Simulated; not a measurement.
# Eu2Bi4Mg4, r2SCAN: a self-consistent calculation at fixed positions

Program: an electronic-structure code (development build), plane waves with its own PAW datasets. The cell is strained, with displaced atoms. It was generated, and needn't be a real material.

## Input

Lengths are in Å, energies in eV and positions fractional. Keys for the starting density, mixing and convergence are left out.

```yaml
crystal:
  lattice:
    - [7.132661, 4.195432, 0.016431]
    - [-2.394001, 4.223921, 0.031697]
    - [-0.012536, 0.052873, 7.877336]
  atoms:
    - { symbol: Eu, position: [0.995383, 0.032609, 0.018881] }
    - { symbol: Eu, position: [0.501837, 0.49451, 0.003887] }
    - { symbol: Bi, position: [0.311163, 0.028517, 0.226346] }
    - { symbol: Bi, position: [0.860235, 0.460828, 0.226127] }
    - { symbol: Bi, position: [0.185647, 0.497863, 0.747749] }
    - { symbol: Bi, position: [0.631053, 0.027301, 0.766284] }
    - { symbol: Mg, position: [0.35046, 0.017485, 0.633688] }
    - { symbol: Mg, position: [0.84586, 0.520886, 0.604092] }
    - { symbol: Mg, position: [0.112114, 0.504328, 0.346962] }
    - { symbol: Mg, position: [0.678679, 0.047866, 0.354081] }
kpoints:
  mp_grid: { grid: [2, 4, 3], shift: [0.5, 0.5, 0.5] }
magnetization:
  spin_polarized: false
scf:
  occupations: { method: fermi_dirac }
  lower_state_search: standard
hamiltonian:
  pseudopotentials: { kind: paw }
  xc: r2scan
basis:
  ecutwfc: 500
```

## Result

- Free energy: -74899.0303 eV per cell, -7489.9030 eV per atom (its zero depends on the PAW datasets)
- Energy extrapolated to zero smearing: -74898.8666 eV per cell
- Valence electrons: 134
- k-points at the start of the run: 12
- Spin: not polarised

Electrons near each atom are the smooth valence density's integral over a sphere (radii in Å: Eu 1.40, Bi 1.40, Mg 1.40). The spheres may overlap, only waves up to 11 Å⁻¹ are summed, and the values aren't ionic charges.

| Atom | Electrons |
|---|---|
| Eu 1 | 14.79 |
| Eu 2 | 14.72 |
| Bi 3 | 13.02 |
| Bi 4 | 13.26 |
| Bi 5 | 13.01 |
| Bi 6 | 13.06 |
| Mg 7 | 8.93 |
| Mg 8 | 8.72 |
| Mg 9 | 9.12 |
| Mg 10 | 8.77 |

Long-wave Fourier components of the smooth valence density, as its integral over the cell times exp(-iG·r), in electrons:

| h k l | d, Å | Re | Im |
|---|---|---|---|
| 1 0 0 | 8.274 | 2.52 | -1.65 |
| 0 0 1 | 7.877 | 11.2 | -4.33 |
| 1 0 1 | 5.716 | 0.40 | -12.5 |
| 1 0 -1 | 5.694 | -5.43 | 10.2 |
| 0 1 0 | 4.854 | -0.59 | -12.3 |
| 1 1 0 | 4.216 | -14.1 | -0.39 |
| 1 -1 0 | 4.158 | -18.5 | -1.31 |
| 0 1 1 | 4.157 | -2.64 | -2.56 |
| 2 0 0 | 4.137 | -2.31 | 0.88 |
| 0 1 -1 | 4.109 | 6.31 | -2.75 |
| 0 0 2 | 3.938 | -20.1 | -8.09 |
| 1 1 1 | 3.738 | 15.8 | -5.74 |
| 1 1 -1 | 3.697 | 48.0 | 0.17 |
| 1 -1 -1 | 3.691 | 43.9 | 3.14 |

This state isn't known to be the ground state.
